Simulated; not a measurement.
# Rb2O6N2, r2SCAN: a self-consistent calculation at fixed positions

Program: an electronic-structure code (development build), plane waves with its own PAW datasets. The cell is strained, with displaced atoms. It was generated, and needn't be a real material.

## Input

Lengths are in Å, energies in eV and positions fractional. Keys for the starting density, mixing and convergence are left out.

```yaml
crystal:
  lattice:
    - [5.606139, -0.028814, -0.050765]
    - [-0.026343, 5.186551, -0.040347]
    - [-0.04298, -0.037365, 4.810123]
  atoms:
    - { symbol: Rb, position: [0.996667, 0.499873, 0.605065] }
    - { symbol: Rb, position: [0.504501, 0.000855, 0.399704] }
    - { symbol: O, position: [0.992921, 0.000527, 0.258769] }
    - { symbol: O, position: [0.497144, 0.495915, 0.744458] }
    - { symbol: O, position: [0.202119, 0.996543, 0.869551] }
    - { symbol: O, position: [0.818441, 0.002289, 0.861766] }
    - { symbol: O, position: [0.681962, 0.513987, 0.123937] }
    - { symbol: O, position: [0.303512, 0.495561, 0.12356] }
    - { symbol: "N", position: [0.006663, 0.993329, 0.986424] }
    - { symbol: "N", position: [0.502499, 0.497751, 0.986185] }
kpoints:
  mp_grid: { grid: [3, 4, 4], shift: [0.5, 0.0, 0.0] }
magnetization:
  spin_polarized: false
scf:
  occupations: { method: fermi_dirac }
  lower_state_search: "off"
hamiltonian:
  pseudopotentials: { kind: paw }
  xc: r2scan
basis:
  ecutwfc: 500
```

## Result

- Free energy: -10731.3612 eV per cell, -1073.1361 eV per atom (its zero depends on the PAW datasets)
- Energy extrapolated to zero smearing: -10731.3612 eV per cell
- Valence electrons: 64
- k-points at the start of the run: 26
- Spin: not polarised

Electrons near each atom are the smooth valence density's integral over a sphere (radii in Å: Rb 1.40, O 0.95, N 1.02). The spheres may overlap, only waves up to 11 Å⁻¹ are summed, and the values aren't ionic charges.

| Atom | Electrons |
|---|---|
| Rb 1 | 7.48 |
| Rb 2 | 7.49 |
| O 3 | 5.89 |
| O 4 | 6.23 |
| O 5 | 6.02 |
| O 6 | 6.11 |
| O 7 | 6.15 |
| O 8 | 5.92 |
| N 9 | 6.77 |
| N 10 | 7.17 |

Long-wave Fourier components of the smooth valence density, as the integral over the cell of the density times exp(-iG·r), in electrons:

| h k l | d, Å | Re | Im |
|---|---|---|---|
| 1 0 0 | 5.605 | -0.14 | -0.13 |
| 0 1 0 | 5.186 | 0.00 | 0.28 |
| 0 0 1 | 4.809 | 11.9 | 1.18 |
| 1 -1 0 | 3.826 | 13.8 | -0.05 |
| 1 1 0 | 3.787 | 13.1 | 0.34 |
| 1 0 -1 | 3.683 | -0.51 | -2.41 |
| 1 0 1 | 3.618 | -0.06 | 0.81 |
| 0 1 -1 | 3.554 | -0.97 | 2.10 |
| 0 1 1 | 3.499 | -0.43 | -1.33 |
| 1 1 -1 | 3.010 | 16.0 | -1.17 |
| 1 -1 -1 | 2.995 | 15.9 | -0.39 |
| 1 -1 1 | 2.993 | 17.1 | -0.41 |
| 1 1 1 | 2.942 | 15.9 | 0.58 |
| 2 0 0 | 2.803 | 8.78 | 0.44 |

This state isn't known to be the ground state.
